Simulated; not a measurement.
# Mg3SbN, a composed functional: a self-consistent calculation at fixed positions

Program: an electronic-structure code (development build), plane waves with its own PAW datasets. The cell is a known structure type with other elements put in, at an estimated volume. It was generated, and needn't be a real material.

## Input

Lengths are in Å, energies in eV and positions fractional. Keys for the starting density, mixing and convergence are left out.

```yaml
crystal:
  lattice:
    - [4.602896, 0.0, 0.0]
    - [0.0, 4.602896, 0.0]
    - [0.0, 0.0, 4.602896]
  atoms:
    - { symbol: Mg, position: [0.0, 0.5, 0.5] }
    - { symbol: Mg, position: [0.5, 0.0, 0.5] }
    - { symbol: Mg, position: [0.5, 0.5, 0.0] }
    - { symbol: Sb, position: [0.5, 0.5, 0.5] }
    - { symbol: "N", position: [0.0, 0.0, 0.0] }
kpoints:
  mp_grid: { grid: [4, 4, 4], shift: [0.5, 0.5, 0.5] }
magnetization:
  spin_polarized: false
scf:
  occupations: { method: fermi_dirac, width: 0.0577 }
  lower_state_search: "off"
hamiltonian:
  pseudopotentials: { kind: paw }
  xc: { exchange: r2scan, correlation: pbe }
basis:
  ecutwfc: 500
```

## Result

- Free energy: -12654.4052 eV per cell, -2530.8810 eV per atom (its zero depends on the PAW datasets)
- Energy extrapolated to zero smearing: -12654.4052 eV per cell
- Valence electrons: 50
- k-points at the start of the run: 4
- Spin: not polarised

Electrons near each atom are the smooth valence density's integral over a sphere (radii in Å: Mg 1.40, Sb 1.40, N 1.02). The spheres may overlap, only waves up to 11 Å⁻¹ are summed, and the values aren't ionic charges.

| Atom | Electrons |
|---|---|
| Mg 1 | 9.29 |
| Mg 2 | 9.29 |
| Mg 3 | 9.29 |
| Sb 4 | 14.13 |
| N 5 | 4.33 |

Long-wave Fourier components of the smooth valence density, as its integral over the cell times exp(-iG·r), in electrons:

| h k l | d, Å | Re | Im |
|---|---|---|---|
| 0 0 1 | 4.603 | -15.5 | 0.00 |
| 0 1 0 | 4.603 | -15.5 | 0.00 |
| 1 0 0 | 4.603 | -15.5 | 0.00 |
| 0 1 1 | 3.255 | 6.12 | 0.00 |
| 0 1 -1 | 3.255 | 6.12 | 0.00 |
| 1 0 1 | 3.255 | 6.12 | 0.00 |
| 1 0 -1 | 3.255 | 6.12 | 0.00 |
| 1 1 0 | 3.255 | 6.12 | 0.00 |
| 1 -1 0 | 3.255 | 6.12 | 0.00 |
| 1 1 1 | 2.658 | 14.9 | 0.00 |
| 1 1 -1 | 2.658 | 14.9 | 0.00 |
| 1 -1 1 | 2.658 | 14.9 | 0.00 |
| 1 -1 -1 | 2.658 | 14.9 | 0.00 |
| 0 0 2 | 2.301 | 27.9 | 0.00 |

This state isn't known to be the ground state.
